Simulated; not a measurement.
# In2Sb4S8Br2, PBE: a self-consistent calculation at fixed positions

Program: an electronic-structure code (development build), plane waves with its own PAW datasets. The cell is strained, with displaced atoms. It was generated, and needn't be a real material.

## Input

Lengths are in Å, energies in eV and positions fractional. Keys for the starting density, mixing and convergence are left out.

```yaml
crystal:
  lattice:
    - [-0.092348, 3.773363, -0.013567]
    - [9.821117, -2.127605, 0.016735]
    - [-4.331578, 2.027791, -9.773007]
  atoms:
    - { symbol: In, position: [0.328719, 0.103426, 0.420953] }
    - { symbol: In, position: [0.675537, 0.907548, 0.574953] }
    - { symbol: Sb, position: [0.994821, 0.310535, 0.21545] }
    - { symbol: Sb, position: [0.002353, 0.71608, 0.792257] }
    - { symbol: Sb, position: [0.721437, 0.323537, 0.899125] }
    - { symbol: Sb, position: [0.336133, 0.7045, 0.095472] }
    - { symbol: S, position: [0.192813, 0.061816, 0.665096] }
    - { symbol: S, position: [0.773705, 0.935794, 0.370819] }
    - { symbol: S, position: [0.257729, 0.515423, 0.862673] }
    - { symbol: S, position: [0.600891, 0.48576, 0.118307] }
    - { symbol: S, position: [0.155295, 0.169679, 0.965034] }
    - { symbol: S, position: [0.901349, 0.852836, 0.036654] }
    - { symbol: S, position: [0.499308, 0.137089, 0.211584] }
    - { symbol: S, position: [0.53011, 0.863834, 0.810116] }
    - { symbol: Br, position: [0.91678, 0.353621, 0.530432] }
    - { symbol: Br, position: [0.14665, 0.671945, 0.44159] }
kpoints:
  mp_grid: { grid: [5, 2, 2], shift: [0.0, 0.5, 0.0] }
magnetization:
  spin_polarized: false
scf:
  occupations: { method: gaussian, width: 0.2186 }
  lower_state_search: "off"
hamiltonian:
  pseudopotentials: { kind: paw }
  xc: pbe
basis:
  ecutwfc: 420
```

## Result

- Free energy: -49918.2901 eV per cell, -3119.8931 eV per atom (its zero depends on the PAW datasets)
- Energy extrapolated to zero smearing: -49918.2897 eV per cell
- Valence electrons: 148
- k-points at the start of the run: 10
- Spin: not polarised

Electrons near each atom are the smooth valence density's integral over a sphere (radii in Å: In 1.40, Sb 1.40, S 1.32, Br 1.40). The spheres may overlap, only waves up to 11 Å⁻¹ are summed, and the values aren't ionic charges.

| Atom | Electrons |
|---|---|
| In 1 | 11.58 |
| In 2 | 11.74 |
| Sb 3 | 13.13 |
| Sb 4 | 13.32 |
| Sb 5 | 13.16 |
| Sb 6 | 13.03 |
| S 7 | 5.49 |
| S 8 | 5.58 |
| S 9 | 5.38 |
| S 10 | 5.46 |
| S 11 | 5.34 |
| S 12 | 5.41 |
| S 13 | 5.54 |
| S 14 | 5.60 |
| Br 15 | 6.05 |
| Br 16 | 6.08 |

Long-wave Fourier components of the smooth valence density, as its integral over the cell times exp(-iG·r), in electrons:

| h k l | d, Å | Re | Im |
|---|---|---|---|
| 0 0 1 | 9.762 | 10.9 | -0.18 |
| 0 1 0 | 8.941 | 6.84 | 1.10 |
| 0 1 -1 | 8.517 | -8.97 | 0.58 |
| 0 1 1 | 5.571 | -39.2 | 2.43 |
| 0 1 -2 | 5.267 | -4.80 | 2.29 |
| 0 0 2 | 4.881 | 5.07 | 4.46 |
| 0 2 -1 | 4.874 | -14.0 | 1.27 |
| 0 2 0 | 4.471 | -22.7 | 6.63 |
| 0 2 -2 | 4.258 | 2.39 | 3.24 |
| 1 -1 1 | 3.717 | 8.64 | -0.06 |
| 0 1 2 | 3.703 | 15.7 | 0.16 |
| 1 0 0 | 3.645 | 7.60 | -0.98 |
| 1 -1 0 | 3.595 | -16.9 | 2.84 |
| 0 2 1 | 3.559 | -25.6 | 3.28 |

This state isn't known to be the ground state.
